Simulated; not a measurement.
# Ca2H2Br2, a composed functional: a self-consistent calculation at fixed positions

Program: an electronic-structure code (development build), plane waves with its own PAW datasets. The cell is a slab in vacuum. It was generated, and needn't be a real material.

## Input

Lengths are in Å, energies in eV and positions fractional. Keys for the starting density, mixing and convergence are left out.

```yaml
crystal:
  lattice:
    - [3.834272, 0.0, 0.0]
    - [-0.120578, -3.832473, 0.0]
    - [0.0, 0.0, 23.2617445]
  atoms:
    - { symbol: Ca, position: [0.691944, 0.960318, 0.63459318] }
    - { symbol: Ca, position: [0.130005, 0.371546, 0.54000871] }
    - { symbol: H, position: [0.143366, 0.982603, 0.59441781] }
    - { symbol: H, position: [0.687354, 0.469094, 0.58803045] }
    - { symbol: Br, position: [0.573972, 0.93797, 0.46350995] }
    - { symbol: Br, position: [0.034839, 0.486185, 0.36540682] }
kpoints:
  mp_grid: { grid: [5, 5, 1], shift: [0.5, 0.5, 0.0] }
magnetization:
  spin_polarized: false
scf:
  occupations: { method: fermi_dirac, width: 0.0567 }
  lower_state_search: "off"
hamiltonian:
  pseudopotentials: { kind: paw }
  xc: { exchange: pbe, correlation: lda }
efield:
  axis: 3
  dipole_correction: true
basis:
  ecutwfc: 420
```

## Result

- Free energy: -9358.1009 eV per cell, -1559.6835 eV per atom (its zero depends on the PAW datasets)
- Energy extrapolated to zero smearing: -9358.0518 eV per cell
- Valence electrons: 36
- k-points at the start of the run: 13
- Spin: not polarised

Electrons near each atom are the smooth valence density's integral over a sphere (radii in Å: Ca 1.40, H 0.66, Br 1.40). The spheres may overlap, only waves up to 11 Å⁻¹ are summed, and the values aren't ionic charges.

| Atom | Electrons |
|---|---|
| Ca 1 | 8.50 |
| Ca 2 | 8.49 |
| H 3 | 0.76 |
| H 4 | 0.73 |
| Br 5 | 6.05 |
| Br 6 | 5.79 |

Long-wave Fourier components of the smooth valence density, as the integral over the cell of the density times exp(-iG·r), in electrons:

| h k l | d, Å | Re | Im |
|---|---|---|---|
| 0 0 1 | 23.262 | -29.0 | 4.09 |
| 0 0 2 | 11.631 | 13.1 | -6.16 |
| 0 0 3 | 7.754 | 1.37 | 5.63 |
| 0 0 4 | 5.815 | -6.76 | -3.36 |
| 0 0 5 | 4.652 | 3.25 | 0.81 |
| 0 0 6 | 3.877 | 3.26 | 0.51 |
| 0 1 0 | 3.833 | 1.61 | -2.09 |
| 1 0 0 | 3.832 | 2.68 | 2.41 |
| 0 1 1 | 3.781 | -0.73 | 8.16 |
| 0 1 -1 | 3.781 | -0.97 | -3.40 |
| 1 0 1 | 3.781 | -5.69 | -3.31 |
| 1 0 -1 | 3.781 | 1.63 | 1.84 |
| 0 1 2 | 3.640 | -2.04 | -9.25 |
| 0 1 -2 | 3.640 | 0.10 | 3.34 |

This state isn't known to be the ground state.
